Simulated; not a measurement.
# Ge7Te7, PBE: a self-consistent calculation at fixed positions

Program: an electronic-structure code (development build), plane waves with its own PAW datasets. The cell is a slab in vacuum. It was generated, and needn't be a real material.

## Input

Lengths are in Å, energies in eV and positions fractional. Keys for the starting density, mixing and convergence are left out.

```yaml
crystal:
  lattice:
    - [4.272464, 0.0, 0.0]
    - [2.126856, 3.625263, 0.0]
    - [0.0, 0.0, 33.924033]
  atoms:
    - { symbol: Ge, position: [0.101354, 0.203179, 0.023591] }
    - { symbol: Ge, position: [0.407813, 0.48351, 0.131436] }
    - { symbol: Ge, position: [0.826414, 0.713782, 0.240862] }
    - { symbol: Ge, position: [0.047417, 0.156446, 0.338679] }
    - { symbol: Ge, position: [0.408363, 0.512596, 0.439811] }
    - { symbol: Ge, position: [0.715755, 0.822651, 0.547248] }
    - { symbol: Ge, position: [0.087149, 0.157603, 0.640225] }
    - { symbol: Te, position: [0.729495, 0.758467, 0.091001] }
    - { symbol: Te, position: [0.103514, 0.114952, 0.177042] }
    - { symbol: Te, position: [0.442937, 0.419862, 0.26879] }
    - { symbol: Te, position: [0.718189, 0.801787, 0.38755] }
    - { symbol: Te, position: [0.116037, 0.14142, 0.484842] }
    - { symbol: Te, position: [0.492707, 0.445642, 0.601479] }
    - { symbol: Te, position: [0.946779, 0.632377, 0.694029] }
kpoints:
  mp_grid: { grid: [5, 5, 1], shift: [0.5, 0.0, 0.0] }
magnetization:
  spin_polarized: false
scf:
  occupations: { method: fermi_dirac }
  lower_state_search: "off"
hamiltonian:
  pseudopotentials: { kind: paw }
  xc: pbe
basis:
  ecutwfc: 420
```

## Result

- Free energy: -78921.3608 eV per cell, -5637.2401 eV per atom (its zero depends on the PAW datasets)
- Energy extrapolated to zero smearing: -78921.2830 eV per cell
- Valence electrons: 210
- k-points at the start of the run: 13
- Spin: not polarised

Electrons near each atom are the smooth valence density's integral over a sphere (radii in Å: Ge 1.40, Te 1.40). The spheres may overlap, only waves up to 11 Å⁻¹ are summed, and the values aren't ionic charges.

| Atom | Electrons |
|---|---|
| Ge 1 | 12.32 |
| Ge 2 | 12.83 |
| Ge 3 | 12.89 |
| Ge 4 | 12.52 |
| Ge 5 | 12.70 |
| Ge 6 | 12.52 |
| Ge 7 | 12.89 |
| Te 8 | 14.07 |
| Te 9 | 14.06 |
| Te 10 | 14.22 |
| Te 11 | 14.06 |
| Te 12 | 14.05 |
| Te 13 | 14.14 |
| Te 14 | 14.05 |

Long-wave Fourier components of the smooth valence density, as its integral over the cell times exp(-iG·r), in electrons:

| h k l | d, Å | Re | Im |
|---|---|---|---|
| 0 0 1 | 33.924 | -46.2 | -54.5 |
| 0 0 2 | 16.962 | 3.25 | -48.5 |
| 0 0 3 | 11.308 | 10.1 | -5.85 |
| 0 0 4 | 8.481 | -14.4 | 6.07 |
| 0 0 5 | 6.785 | -1.83 | -20.5 |
| 0 0 6 | 5.654 | -1.57 | 3.10 |
| 0 0 7 | 4.846 | 8.00 | 8.76 |
| 0 0 8 | 4.240 | 17.4 | -0.25 |
| 0 0 9 | 3.769 | 1.36 | -29.7 |
| 1 0 0 | 3.685 | 15.0 | 0.14 |
| 1 1 0 | 3.677 | -15.6 | -17.1 |
| 1 0 1 | 3.663 | 4.55 | 4.27 |
| 1 0 -1 | 3.663 | 4.57 | -12.4 |
| 1 1 1 | 3.655 | -6.70 | -4.82 |

This state isn't known to be the ground state.
